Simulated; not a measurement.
# O3PbTi, r2SCAN with spin-orbit coupling: a self-consistent calculation at fixed positions

Program: an electronic-structure code (development build), plane waves with its own PAW datasets. The cell is strained, with displaced atoms. It was generated, and needn't be a real material.

## Input

Lengths are in Å, energies in eV and positions fractional. Keys for the starting density, mixing and convergence are left out.

```yaml
crystal:
  lattice:
    - [3.84591978, -0.02333134, -0.00409651]
    - [-0.02333134, 3.86407423, -0.00706216]
    - [-0.00433881, -0.00747985, 4.31623606]
  atoms:
    - { symbol: O, position: [0.5005986, 0.99963747, 0.61642991] }
    - { symbol: O, position: [0.00552507, 0.50032716, 0.61286581] }
    - { symbol: O, position: [0.49923461, 0.49710545, 0.13815195] }
    - { symbol: Pb, position: [0.99438811, 0.99152153, 0.00506083] }
    - { symbol: Ti, position: [0.50578675, 0.49679465, 0.52652565] }
kpoints:
  mp_grid: { grid: [5, 5, 4], shift: [0.0, 0.0, 0.5] }
magnetization:
  noncollinear: true
  spin_orbit: true
scf:
  occupations: { method: gaussian, width: 0.1043 }
hamiltonian:
  pseudopotentials: { kind: paw_fr }
  xc: r2scan
basis:
  ecutwfc: 500
```

## Result

- Free energy: -16101.2000 eV per cell, -3220.2400 eV per atom (its zero depends on the PAW datasets)
- Energy extrapolated to zero smearing: -16101.2000 eV per cell
- Valence electrons: 44
- k-points at the start of the run: 50
- Spin: spinor wavefunctions, with every site's spin moment under 0.01 μB

Electrons near each atom are the smooth valence density's integral over a sphere (radii in Å: O 0.95, Pb 1.40, Ti 1.40). The spheres may overlap, only waves up to 11 Å⁻¹ are summed, and the values aren't ionic charges.

| Atom | Electrons |
|---|---|
| O 1 | 5.75 |
| O 2 | 5.75 |
| O 3 | 5.78 |
| Pb 4 | 11.81 |
| Ti 5 | 12.37 |

Long-wave Fourier components of the smooth valence density, as the integral over the cell of the density times exp(-iG·r), in electrons:

| h k l | d, Å | Re | Im |
|---|---|---|---|
| 0 0 1 | 4.316 | -3.55 | 4.08 |
| 0 1 0 | 3.864 | -4.34 | 0.24 |
| 1 0 0 | 3.846 | -4.33 | 0.44 |
| 0 1 -1 | 2.884 | 11.3 | -1.60 |
| 1 0 -1 | 2.874 | 11.0 | -1.80 |
| 0 1 1 | 2.874 | 11.1 | 2.49 |
| 1 0 1 | 2.868 | 11.1 | 1.98 |
| 1 -1 0 | 2.742 | 9.14 | -0.39 |
| 1 1 0 | 2.709 | 9.01 | 0.74 |
| 1 -1 1 | 2.316 | 7.61 | -6.83 |
| 1 -1 -1 | 2.314 | 7.76 | 6.99 |
| 1 1 -1 | 2.299 | 7.58 | 7.37 |
| 1 1 1 | 2.291 | 7.54 | -6.32 |
| 0 0 2 | 2.158 | 10.1 | -12.1 |

This state isn't known to be the ground state.
